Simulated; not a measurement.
# YOs2Si2, a composed functional: a self-consistent calculation at fixed positions

Program: an electronic-structure code (development build), plane waves with its own PAW datasets. The cell matches entry 1538234 of the Crystallography Open Database, at 0.986 times its volume per atom.

## Input

Lengths are in Å, energies in eV and positions fractional. Keys for the starting density, mixing and convergence are left out.

```yaml
crystal:
  lattice:
    - [0.0, 4.116325, 0.0]
    - [4.116325, 0.0, 0.0]
    - [2.058163, 2.058163, -4.82305]
  atoms:
    - { symbol: "Y", position: [0.0, 0.0, 0.0] }
    - { symbol: Os, position: [0.75, 0.25, 0.5] }
    - { symbol: Os, position: [0.25, 0.75, 0.5] }
    - { symbol: Si, position: [0.375, 0.375, 0.25] }
    - { symbol: Si, position: [0.625, 0.625, 0.75] }
kpoints:
  mp_grid: { grid: [5, 5, 4], shift: [0.5, 0.5, 0.0] }
magnetization:
  spin_polarized: false
scf:
  occupations: { method: fermi_dirac, width: 0.1032 }
  lower_state_search: "off"
hamiltonian:
  pseudopotentials: { kind: paw }
  xc: { exchange: { rpbe: 0.31, b88: 0.69 }, correlation: pbe }
basis:
  ecutwfc: 420
```

## Result

- Free energy: -27971.8097 eV per cell, -5594.3619 eV per atom (its zero depends on the PAW datasets)
- Energy extrapolated to zero smearing: -27971.7669 eV per cell
- Valence electrons: 51
- k-points at the start of the run: 33
- Spin: not polarised

Electrons near each atom are the smooth valence density's integral over a sphere (radii in Å: Y 1.40, Os 1.40, Si 1.40). The spheres may overlap, only waves up to 11 Å⁻¹ are summed, and the values aren't ionic charges.

| Atom | Electrons |
|---|---|
| Y 1 | 8.90 |
| Os 2 | 15.20 |
| Os 3 | 15.20 |
| Si 4 | 4.20 |
| Si 5 | 4.20 |

Long-wave Fourier components of the smooth valence density, as its integral over the cell times exp(-iG·r), in electrons:

| h k l | d, Å | Re | Im |
|---|---|---|---|
| 0 0 1 | 4.823 | -17.6 | 0.00 |
| 0 1 0 | 3.786 | 4.06 | 0.00 |
| 0 1 1 | 3.786 | 4.06 | 0.00 |
| 1 0 0 | 3.786 | 4.06 | 0.00 |
| 1 0 1 | 3.786 | 4.06 | 0.00 |
| 1 1 1 | 2.911 | -10.6 | 0.00 |
| 1 -1 0 | 2.911 | -10.6 | 0.00 |
| 0 1 2 | 2.534 | 5.08 | 0.00 |
| 0 1 -1 | 2.534 | 5.07 | 0.00 |
| 1 0 2 | 2.534 | 5.08 | 0.00 |
| 1 0 -1 | 2.534 | 5.07 | 0.00 |
| 1 1 0 | 2.492 | 18.6 | 0.00 |
| 1 1 2 | 2.492 | 18.6 | 0.00 |
| 1 -1 1 | 2.492 | 18.6 | 0.00 |

This state isn't known to be the ground state.
